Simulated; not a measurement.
# F12Sn2Ba, r2SCAN: a self-consistent calculation at fixed positions

Program: an electronic-structure code (development build), plane waves with its own PAW datasets. The cell is a known structure type with other elements put in, then strained and with its atoms displaced. It was generated, and needn't be a real material.

## Input

Lengths are in Å, energies in eV and positions fractional. Keys for the starting density, mixing and convergence are left out.

```yaml
crystal:
  lattice:
    - [4.929675, 0.039381, 0.017855]
    - [-2.248108, 4.460384, 0.064947]
    - [-1.546326, -3.053182, 7.808062]
  atoms:
    - { symbol: F, position: [0.298661, 0.845042, 0.515136] }
    - { symbol: Sn, position: [0.90922, 0.623412, 0.392568] }
    - { symbol: Sn, position: [0.559847, 0.240485, 0.887765] }
    - { symbol: F, position: [0.201242, 0.025476, 0.772096] }
    - { symbol: F, position: [0.812369, 0.867483, 0.510517] }
    - { symbol: F, position: [0.508045, 0.49648, 0.024477] }
    - { symbol: F, position: [0.635543, 0.494128, 0.77214] }
    - { symbol: F, position: [0.690931, 0.023756, 0.774796] }
    - { symbol: F, position: [0.006463, 0.384593, 0.272017] }
    - { symbol: F, position: [0.505837, 0.388235, 0.28567] }
    - { symbol: F, position: [0.514186, 0.052503, 0.019399] }
    - { symbol: F, position: [0.929013, 0.810008, 0.263636] }
    - { symbol: F, position: [0.9907, 0.517117, 0.024781] }
    - { symbol: Ba, position: [0.00318, 0.018774, 0.002928] }
    - { symbol: F, position: [0.863624, 0.433311, 0.52227] }
kpoints:
  mp_grid: { grid: [4, 4, 3], shift: [0.5, 0.0, 0.5] }
magnetization:
  spin_polarized: false
scf:
  occupations: { method: fermi_dirac }
  lower_state_search: "off"
hamiltonian:
  pseudopotentials: { kind: paw }
  xc: r2scan
basis:
  ecutwfc: 500
```

## Result

- Free energy: -27736.2731 eV per cell, -1849.0849 eV per atom (its zero depends on the PAW datasets)
- Energy extrapolated to zero smearing: -27736.1207 eV per cell
- Valence electrons: 122
- k-points at the start of the run: 24
- Spin: not polarised

Electrons near each atom are the smooth valence density's integral over a sphere (radii in Å: F 0.96, Sn 1.40, Ba 1.40). The spheres may overlap, only waves up to 11 Å⁻¹ are summed, and the values aren't ionic charges.

| Atom | Electrons |
|---|---|
| F 1 | 6.87 |
| Sn 2 | 18.04 |
| Sn 3 | 17.85 |
| F 4 | 7.15 |
| F 5 | 6.85 |
| F 6 | 7.02 |
| F 7 | 6.91 |
| F 8 | 6.97 |
| F 9 | 6.94 |
| F 10 | 6.89 |
| F 11 | 7.12 |
| F 12 | 7.04 |
| F 13 | 6.87 |
| Ba 14 | 7.66 |
| F 15 | 6.96 |

Long-wave Fourier components of the smooth valence density, as its integral over the cell times exp(-iG·r), in electrons:

| h k l | d, Å | Re | Im |
|---|---|---|---|
| 0 0 1 | 7.862 | 7.81 | -0.65 |
| 0 1 -1 | 4.393 | -4.55 | -41.1 |
| 1 0 -1 | 4.315 | -18.3 | 16.1 |
| 1 -1 0 | 4.213 | -4.30 | -32.7 |
| 0 1 0 | 4.200 | -6.67 | -2.51 |
| 1 0 0 | 4.185 | 4.02 | 21.8 |
| 0 0 2 | 3.931 | 9.42 | 20.5 |
| 1 -1 1 | 3.752 | 3.60 | -1.95 |
| 1 -1 -1 | 3.676 | 1.94 | 2.94 |
| 0 1 -2 | 3.551 | -5.63 | 12.9 |
| 1 0 -2 | 3.478 | 10.3 | 2.18 |
| 1 0 1 | 3.282 | -19.2 | -21.7 |
| 0 1 1 | 3.263 | 12.3 | -2.16 |
| 1 -1 2 | 2.910 | 1.15 | 0.55 |

This state isn't known to be the ground state.
